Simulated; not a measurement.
# Rb2O6N2, PBE0: a self-consistent calculation at fixed positions

Program: an electronic-structure code (development build), plane waves with its own PAW datasets. The cell is strained, with displaced atoms. It was generated, and needn't be a real material.

## Input

Lengths are in Å, energies in eV and positions fractional. Keys for the starting density, mixing and convergence are left out.

```yaml
crystal:
  lattice:
    - [5.585658, 0.01887, 0.015721]
    - [0.017252, 5.124182, 0.020691]
    - [0.01331, 0.019162, 4.707964]
  atoms:
    - { symbol: Rb, position: [0.016544, 0.487235, 0.63358] }
    - { symbol: Rb, position: [0.463138, 0.011498, 0.380666] }
    - { symbol: O, position: [0.013904, 0.991815, 0.270108] }
    - { symbol: O, position: [0.497111, 0.513345, 0.751535] }
    - { symbol: O, position: [0.180859, 0.993673, 0.864196] }
    - { symbol: O, position: [0.817276, 0.962082, 0.872002] }
    - { symbol: O, position: [0.678927, 0.502506, 0.14012] }
    - { symbol: O, position: [0.321103, 0.518425, 0.147121] }
    - { symbol: "N", position: [0.006003, 0.026815, 0.974071] }
    - { symbol: "N", position: [0.491323, 0.481951, 0.98198] }
kpoints:
  mp_grid: { grid: [2, 2, 3], shift: [0, 0, 0] }
magnetization:
  spin_polarized: false
scf:
  occupations: { method: fermi_dirac }
hamiltonian:
  pseudopotentials: { kind: paw }
  xc: pbe0
basis:
  ecutwfc: 420
```

## Result

The hybrid ran on the mesh above. Its free energy and density were then corrected to a 3×4×4 mesh, by adding the change that a PBE run showed between the two meshes.

- Free energy: -10701.2246 eV per cell, -1070.1225 eV per atom (its zero depends on the PAW datasets)
- Valence electrons: 64
- k-points at the start of the run: 8
- Spin: not polarised

Electrons near each atom are the smooth valence density's integral over a sphere (radii in Å: Rb 1.40, O 0.95, N 1.02). The spheres may overlap, only waves up to 11 Å⁻¹ are summed, and the values aren't ionic charges.

| Atom | Electrons |
|---|---|
| Rb 1 | 7.50 |
| Rb 2 | 7.51 |
| O 3 | 5.77 |
| O 4 | 6.41 |
| O 5 | 6.36 |
| O 6 | 6.10 |
| O 7 | 5.96 |
| O 8 | 6.09 |
| N 9 | 7.10 |
| N 10 | 7.38 |

Long-wave Fourier components of the smooth valence density, as the integral over the cell of the density times exp(-iG·r), in electrons:

| h k l | d, Å | Re | Im |
|---|---|---|---|
| 1 0 0 | 5.585 | 0.03 | -3.14 |
| 0 1 0 | 5.124 | -0.14 | 0.82 |
| 0 0 1 | 4.708 | 12.0 | 0.65 |
| 1 1 0 | 3.788 | 14.1 | -1.20 |
| 1 -1 0 | 3.763 | 15.2 | -0.94 |
| 1 0 1 | 3.610 | -0.97 | 5.27 |
| 1 0 -1 | 3.590 | 0.42 | -2.59 |
| 0 1 1 | 3.481 | -1.13 | -1.01 |
| 0 1 -1 | 3.453 | -0.20 | 2.81 |
| 1 1 1 | 2.966 | 14.5 | -0.32 |
| 1 -1 -1 | 2.943 | 17.1 | -0.61 |
| 1 1 -1 | 2.938 | 15.6 | 1.20 |
| 1 -1 1 | 2.936 | 13.9 | 1.38 |
| 2 0 0 | 2.793 | 9.71 | 0.35 |

This state isn't known to be the ground state.
